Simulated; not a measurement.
# BaO, PBE0: a self-consistent calculation at fixed positions

Program: an electronic-structure code (development build), plane waves with its own PAW datasets. The cell is a known structure type with other elements put in, at an estimated volume. It was generated, and needn't be a real material.

## Input

Lengths are in Å, energies in eV and positions fractional. Keys for the starting density, mixing and convergence are left out.

```yaml
crystal:
  lattice:
    - [0.0, 2.907084, 2.907084]
    - [2.907084, 0.0, 2.907084]
    - [2.907084, 2.907084, 0.0]
  atoms:
    - { symbol: Ba, position: [0.0, 0.0, 0.0] }
    - { symbol: O, position: [0.5, 0.5, 0.5] }
kpoints:
  mp_grid: { grid: [3, 3, 3], shift: [0, 0, 0] }
magnetization:
  spin_polarized: false
scf:
  occupations: { method: fermi_dirac, width: 0.0206 }
hamiltonian:
  pseudopotentials: { kind: paw }
  xc: pbe0
basis:
  ecutwfc: 420
```

## Result

The hybrid ran on the mesh above. Its free energy and density were then corrected to a 5×5×5 mesh, by adding the change that a PBE run showed between the two meshes.

- Free energy: -6522.9763 eV per cell, -3261.4881 eV per atom (its zero depends on the PAW datasets)
- Valence electrons: 16
- k-points at the start of the run: 4
- Spin: not polarised

Electrons near each atom are the smooth valence density's integral over a sphere (radii in Å: Ba 1.40, O 0.95). The spheres may overlap, only waves up to 11 Å⁻¹ are summed, and the values aren't ionic charges.

| Atom | Electrons |
|---|---|
| Ba 1 | 7.33 |
| O 2 | 5.56 |

Long-wave Fourier components of the smooth valence density, as its integral over the cell times exp(-iG·r), in electrons:

| h k l | d, Å | Re | Im |
|---|---|---|---|
| 0 0 1 | 3.357 | -0.83 | 0.00 |
| 0 1 0 | 3.357 | -0.83 | 0.00 |
| 1 0 0 | 3.357 | -0.83 | 0.00 |
| 1 1 1 | 3.357 | -0.83 | 0.00 |
| 0 1 1 | 2.907 | 7.83 | 0.00 |
| 1 0 1 | 2.907 | 7.83 | 0.00 |
| 1 1 0 | 2.907 | 7.83 | 0.00 |
| 0 1 -1 | 2.056 | 4.15 | 0.00 |
| 1 0 -1 | 2.056 | 4.15 | 0.00 |
| 1 1 2 | 2.056 | 4.15 | 0.00 |
| 1 -1 0 | 2.056 | 4.15 | 0.00 |
| 1 2 1 | 2.056 | 4.15 | 0.00 |
| 2 1 1 | 2.056 | 4.15 | 0.00 |
| 0 1 2 | 1.753 | -2.00 | 0.00 |

This state isn't known to be the ground state.
